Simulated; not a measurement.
# CdNa4V2, PBE: a self-consistent calculation at fixed positions

Program: an electronic-structure code (development build), plane waves with its own PAW datasets. The cell is a known structure type with other elements put in, at an estimated volume. It was generated, and needn't be a real material.

## Input

Lengths are in Å, energies in eV and positions fractional. Keys for the starting density, mixing and convergence are left out.

```yaml
crystal:
  lattice:
    - [2.757627, 4.77635, 0.0]
    - [-2.757627, 4.77635, 0.0]
    - [-2.757627, 1.592114, 8.732247]
  atoms:
    - { symbol: Cd, position: [0.0, 0.0, 0.0] }
    - { symbol: Na, position: [0.3921, 0.2158, 0.1763] }
    - { symbol: Na, position: [0.6079, 0.7842, 0.8237] }
    - { symbol: V, position: [0.0884, 0.8232, 0.2652] }
    - { symbol: V, position: [0.9116, 0.1768, 0.7348] }
    - { symbol: Na, position: [0.208, 0.584, 0.624] }
    - { symbol: Na, position: [0.792, 0.416, 0.376] }
kpoints:
  mp_grid: { grid: [4, 4, 2], shift: [0.0, 0.5, 0.5] }
magnetization:
  spin_polarized: false
scf:
  occupations: { method: gaussian, width: 0.2225 }
  lower_state_search: "off"
hamiltonian:
  pseudopotentials: { kind: paw }
  xc: pbe
basis:
  ecutwfc: 420
```

## Result

- Free energy: -20014.6500 eV per cell, -2859.2357 eV per atom (its zero depends on the PAW datasets)
- Energy extrapolated to zero smearing: -20014.4096 eV per cell
- Valence electrons: 82
- k-points at the start of the run: 10
- Spin: not polarised

Electrons near each atom are the smooth valence density's integral over a sphere (radii in Å: Cd 1.40, Na 1.40, V 1.40). The spheres may overlap, only waves up to 11 Å⁻¹ are summed, and the values aren't ionic charges.

| Atom | Electrons |
|---|---|
| Cd 1 | 19.08 |
| Na 2 | 8.23 |
| Na 3 | 8.23 |
| V 4 | 11.86 |
| V 5 | 11.86 |
| Na 6 | 8.27 |
| Na 7 | 8.27 |

Long-wave Fourier components of the smooth valence density, as its integral over the cell times exp(-iG·r), in electrons:

| h k l | d, Å | Re | Im |
|---|---|---|---|
| 0 0 1 | 8.732 | 12.2 | 0.00 |
| 0 1 1 | 4.699 | 26.7 | 0.00 |
| 1 0 0 | 4.699 | 26.7 | 0.00 |
| 1 1 0 | 4.699 | 26.7 | 0.00 |
| 0 1 0 | 4.487 | 15.9 | 0.00 |
| 1 0 -1 | 4.487 | 15.9 | 0.00 |
| 1 1 1 | 4.487 | 15.9 | 0.00 |
| 0 0 2 | 4.366 | -12.5 | 0.00 |
| 0 1 2 | 3.859 | -2.06 | 0.00 |
| 1 0 1 | 3.859 | -2.05 | 0.00 |
| 1 1 -1 | 3.859 | -2.05 | 0.00 |
| 0 1 -1 | 3.530 | 25.0 | 0.00 |
| 1 0 -2 | 3.530 | 25.0 | 0.00 |
| 1 1 2 | 3.530 | 25.0 | 0.00 |

This state isn't known to be the ground state.
